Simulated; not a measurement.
# Ti2Fe4, PBE0: a self-consistent calculation at fixed positions

Program: an electronic-structure code (development build), plane waves with its own PAW datasets. The cell is a known structure type with other elements put in, at an estimated volume. It was generated, and needn't be a real material.

## Input

Lengths are in Å, energies in eV and positions fractional. Keys for the starting density, mixing and convergence are left out.

```yaml
crystal:
  lattice:
    - [0.0, 3.347286, 3.347286]
    - [3.347286, 0.0, 3.347286]
    - [3.347286, 3.347286, 0.0]
  atoms:
    - { symbol: Ti, position: [0.0, 0.0, 0.0], spin: -1.0 }
    - { symbol: Ti, position: [0.25, 0.25, 0.25], spin: 1.0 }
    - { symbol: Fe, position: [0.625, 0.625, 0.625], spin: 4.0 }
    - { symbol: Fe, position: [0.125, 0.625, 0.625], spin: -4.0 }
    - { symbol: Fe, position: [0.625, 0.625, 0.125], spin: 4.0 }
    - { symbol: Fe, position: [0.625, 0.125, 0.625], spin: 4.0 }
kpoints:
  mp_grid: { grid: [5, 5, 5], shift: [0, 0, 0] }
magnetization:
  spin_polarized: true
scf:
  occupations: { method: fermi_dirac }
hamiltonian:
  pseudopotentials: { kind: paw }
  xc: pbe0
basis:
  ecutwfc: 420
```

## Result

- Free energy: -22915.7838 eV per cell, -3819.2973 eV per atom (its zero depends on the PAW datasets)
- Energy extrapolated to zero smearing: -22915.7679 eV per cell
- Valence electrons: 88
- k-points at the start of the run: 19
- Spin: collinear
- Total spin moment of the cell: about 7.2 μB

Electrons near each atom are the smooth valence density's integral over a sphere (radii in Å: Ti 1.40, Fe 1.40). The spheres may overlap, only waves up to 11 Å⁻¹ are summed, and the values aren't ionic charges. The spin moments are the program's own, from other spheres that don't overlap.

| Atom | Electrons | Spin moment, μB |
|---|---|---|
| Ti 1 | 10.99 | -1.20 |
| Ti 2 | 10.99 | -1.20 |
| Fe 3 | 16.24 | 2.78 |
| Fe 4 | 16.24 | 2.75 |
| Fe 5 | 16.24 | 2.78 |
| Fe 6 | 16.24 | 2.78 |

Long-wave Fourier components of the smooth valence density, as the integral over the cell of the density times exp(-iG·r), in electrons:

| h k l | d, Å | Re | Im |
|---|---|---|---|
| 0 0 1 | 3.865 | -9.66 | 9.66 |
| 0 1 0 | 3.865 | -9.66 | 9.66 |
| 1 0 0 | 3.865 | -9.66 | 9.66 |
| 1 1 1 | 3.865 | -9.66 | -9.66 |
| 0 1 -1 | 2.367 | 11.7 | 0.00 |
| 1 0 -1 | 2.367 | 11.6 | 0.00 |
| 1 1 2 | 2.367 | 11.7 | 0.00 |
| 1 2 1 | 2.367 | 11.7 | 0.00 |
| 1 -1 0 | 2.367 | 11.6 | 0.00 |
| 2 1 1 | 2.367 | 11.6 | 0.00 |
| 1 1 -1 | 2.018 | 16.7 | -16.7 |
| 1 2 0 | 2.018 | 16.7 | 16.7 |
| 2 1 0 | 2.018 | 16.7 | 16.7 |
| 2 2 1 | 2.018 | 16.7 | -16.7 |

This state isn't known to be the ground state.
